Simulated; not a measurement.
# Fe2In4S8, a composed functional: a self-consistent calculation at fixed positions

Program: an electronic-structure code (development build), plane waves with its own PAW datasets. The cell matches entry 9012326 of the Crystallography Open Database, at 0.977 times its volume per atom.

## Input

Lengths are in Å, energies in eV and positions fractional. Keys for the starting density, mixing and convergence are left out.

```yaml
crystal:
  lattice:
    - [0.0, 5.257798, 5.257798]
    - [5.257798, 0.0, 5.257798]
    - [5.257798, 5.257798, 0.0]
  atoms:
    - { symbol: Fe, position: [0.0, 0.0, 0.0] }
    - { symbol: Fe, position: [0.25, 0.25, 0.25] }
    - { symbol: In, position: [0.625, 0.625, 0.625] }
    - { symbol: In, position: [0.125, 0.625, 0.625] }
    - { symbol: In, position: [0.625, 0.625, 0.125] }
    - { symbol: In, position: [0.625, 0.125, 0.625] }
    - { symbol: S, position: [0.384, 0.384, 0.384] }
    - { symbol: S, position: [0.402, 0.866, 0.866] }
    - { symbol: S, position: [0.384, 0.384, 0.848] }
    - { symbol: S, position: [0.866, 0.402, 0.866] }
    - { symbol: S, position: [0.848, 0.384, 0.384] }
    - { symbol: S, position: [0.866, 0.866, 0.866] }
    - { symbol: S, position: [0.384, 0.848, 0.384] }
    - { symbol: S, position: [0.866, 0.866, 0.402] }
kpoints:
  mp_grid: { grid: [3, 3, 3], shift: [0.0, 0.0, 0.0] }
magnetization:
  spin_polarized: false
scf:
  occupations: { method: cold, width: 0.02 }
  lower_state_search: "off"
hamiltonian:
  pseudopotentials: { kind: paw }
  xc:
    exchange: { pbe: { weight: 1.0, kappa: 1.236, mu: 0.1986 } }
    correlation: pbesol
basis:
  ecutwfc: 420
```

## Result

- Free energy: -38562.7120 eV per cell, -2754.4794 eV per atom (its zero depends on the PAW datasets)
- Energy extrapolated to zero smearing: -38562.7123 eV per cell
- Valence electrons: 132
- k-points at the start of the run: 4
- Spin: not polarised

Electrons near each atom are the smooth valence density's integral over a sphere (radii in Å: Fe 1.40, In 1.40, S 1.32). The spheres may overlap, only waves up to 11 Å⁻¹ are summed, and the values aren't ionic charges.

| Atom | Electrons |
|---|---|
| Fe 1 | 15.26 |
| Fe 2 | 15.26 |
| In 3 | 11.62 |
| In 4 | 11.62 |
| In 5 | 11.62 |
| In 6 | 11.62 |
| S 7 | 5.42 |
| S 8 | 5.42 |
| S 9 | 5.42 |
| S 10 | 5.42 |
| S 11 | 5.42 |
| S 12 | 5.42 |
| S 13 | 5.42 |
| S 14 | 5.42 |

Long-wave Fourier components of the smooth valence density, as its integral over the cell times exp(-iG·r), in electrons:

| h k l | d, Å | Re | Im |
|---|---|---|---|
| 0 1 0 | 6.071 | -3.44 | 3.44 |
| 1 0 0 | 6.071 | -3.44 | 3.44 |
| 1 1 1 | 6.071 | -3.44 | -3.44 |
| 0 0 1 | 6.071 | -3.44 | 3.44 |
| 0 1 -1 | 3.718 | 25.5 | 0.00 |
| 1 0 -1 | 3.718 | 25.5 | 0.00 |
| 1 1 2 | 3.718 | 25.5 | 0.00 |
| 1 2 1 | 3.718 | 25.5 | 0.00 |
| 1 -1 0 | 3.718 | 25.5 | 0.00 |
| 2 1 1 | 3.718 | 25.5 | 0.00 |
| 1 2 0 | 3.171 | 22.4 | 22.4 |
| 1 2 2 | 3.171 | 22.4 | -22.4 |
| 2 1 0 | 3.171 | 22.4 | 22.4 |
| 2 1 2 | 3.171 | 22.4 | -22.4 |

This state isn't known to be the ground state.
